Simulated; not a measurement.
# Mn8As8Li7Ho, a composed functional: a self-consistent calculation at fixed positions

Program: an electronic-structure code (development build), plane waves with its own PAW datasets. The cell is a crystal's, with a point defect. It was generated, and needn't be a real material.

## Input

Lengths are in Å, energies in eV and positions fractional. Keys for the starting density, mixing and convergence are left out.

```yaml
crystal:
  lattice:
    - [8.788745, 4.236672, -0.043547]
    - [0.127688, 8.217969, -0.147527]
    - [0.021899, -0.106916, 6.113417]
  atoms:
    - { symbol: Mn, position: [0.003613, 0.999824, 0.000546] }
    - { symbol: Mn, position: [0.999767, 0.492698, 0.995177] }
    - { symbol: Mn, position: [0.495975, 0.256217, 0.005951] }
    - { symbol: Mn, position: [0.499282, 0.755802, 0.998739] }
    - { symbol: Mn, position: [0.254555, 0.114474, 0.000416] }
    - { symbol: Mn, position: [0.247011, 0.618447, 0.992534] }
    - { symbol: Mn, position: [0.752547, 0.373516, 0.997015] }
    - { symbol: Mn, position: [0.755809, 0.873981, 0.999918] }
    - { symbol: As, position: [0.998883, 0.250522, 0.758004] }
    - { symbol: As, position: [0.996005, 0.752829, 0.756967] }
    - { symbol: As, position: [0.500572, 0.005555, 0.754471] }
    - { symbol: As, position: [0.504179, 0.494715, 0.761375] }
    - { symbol: As, position: [0.252028, 0.373861, 0.233636] }
    - { symbol: As, position: [0.25109, 0.8731, 0.241574] }
    - { symbol: As, position: [0.742829, 0.126561, 0.237067] }
    - { symbol: As, position: [0.748724, 0.626161, 0.235976] }
    - { symbol: Li, position: [0.000217, 0.996013, 0.508167] }
    - { symbol: Ho, position: [0.997826, 0.504853, 0.498939] }
    - { symbol: Li, position: [0.501959, 0.253894, 0.499408] }
    - { symbol: Li, position: [0.501548, 0.748038, 0.503447] }
    - { symbol: Li, position: [0.251838, 0.114339, 0.499315] }
    - { symbol: Li, position: [0.246826, 0.628446, 0.507718] }
    - { symbol: Li, position: [0.747449, 0.377155, 0.487191] }
    - { symbol: Li, position: [0.751712, 0.872141, 0.493805] }
kpoints:
  mp_grid: { grid: [2, 3, 3], shift: [0.0, 0.0, 0.5] }
magnetization:
  spin_polarized: false
scf:
  occupations: { method: fermi_dirac, width: 0.0152 }
  lower_state_search: "off"
hamiltonian:
  pseudopotentials: { kind: paw }
  xc: { exchange: { slater: 0.19, pbe: 0.81 }, correlation: pbe }
basis:
  ecutwfc: 420
```

## Result

- Free energy: -82415.1842 eV per cell, -3433.9660 eV per atom (its zero depends on the PAW datasets)
- Energy extrapolated to zero smearing: -82415.1440 eV per cell
- Valence electrons: 282
- k-points at the start of the run: 10
- Spin: not polarised

Electrons near each atom are the smooth valence density's integral over a sphere (radii in Å: Mn 1.40, As 1.40, Li 1.40, Ho 1.40). The spheres may overlap, only waves up to 11 Å⁻¹ are summed, and the values aren't ionic charges.

| Atom | Electrons |
|---|---|
| Mn 1 | 14.25 |
| Mn 2 | 14.37 |
| Mn 3 | 14.33 |
| Mn 4 | 14.25 |
| Mn 5 | 14.27 |
| Mn 6 | 14.26 |
| Mn 7 | 14.29 |
| Mn 8 | 14.29 |
| As 9 | 14.28 |
| As 10 | 14.33 |
| As 11 | 14.14 |
| As 12 | 14.16 |
| As 13 | 14.25 |
| As 14 | 14.16 |
| As 15 | 14.17 |
| As 16 | 14.26 |
| Li 17 | 2.73 |
| Ho 18 | 19.24 |
| Li 19 | 2.77 |
| Li 20 | 2.72 |
| Li 21 | 2.77 |
| Li 22 | 2.75 |
| Li 23 | 2.78 |
| Li 24 | 2.81 |

Long-wave Fourier components of the smooth valence density, as the integral over the cell of the density times exp(-iG·r), in electrons:

| h k l | d, Å | Re | Im |
|---|---|---|---|
| 1 0 0 | 8.722 | 16.5 | 0.46 |
| 1 1 0 | 7.518 | -16.9 | 0.83 |
| 0 1 0 | 7.344 | -16.1 | -0.44 |
| 0 0 1 | 6.110 | 79.4 | 0.82 |
| 1 0 1 | 5.023 | -14.8 | 0.94 |
| 1 0 -1 | 4.986 | -14.6 | -2.39 |
| 2 1 0 | 4.815 | -15.1 | -1.14 |
| 1 1 -1 | 4.811 | 14.5 | -0.91 |
| 0 1 -1 | 4.780 | 14.2 | -1.06 |
| 1 -1 0 | 4.679 | -15.0 | -3.13 |
| 1 1 1 | 4.675 | 14.4 | 0.11 |
| 0 1 1 | 4.618 | 13.7 | -2.23 |
| 2 0 0 | 4.361 | 14.5 | 1.30 |
| 1 2 0 | 4.106 | 14.1 | -2.92 |

This state isn't known to be the ground state. Spin polarisation was switched off, and a magnetic state may lie much lower.
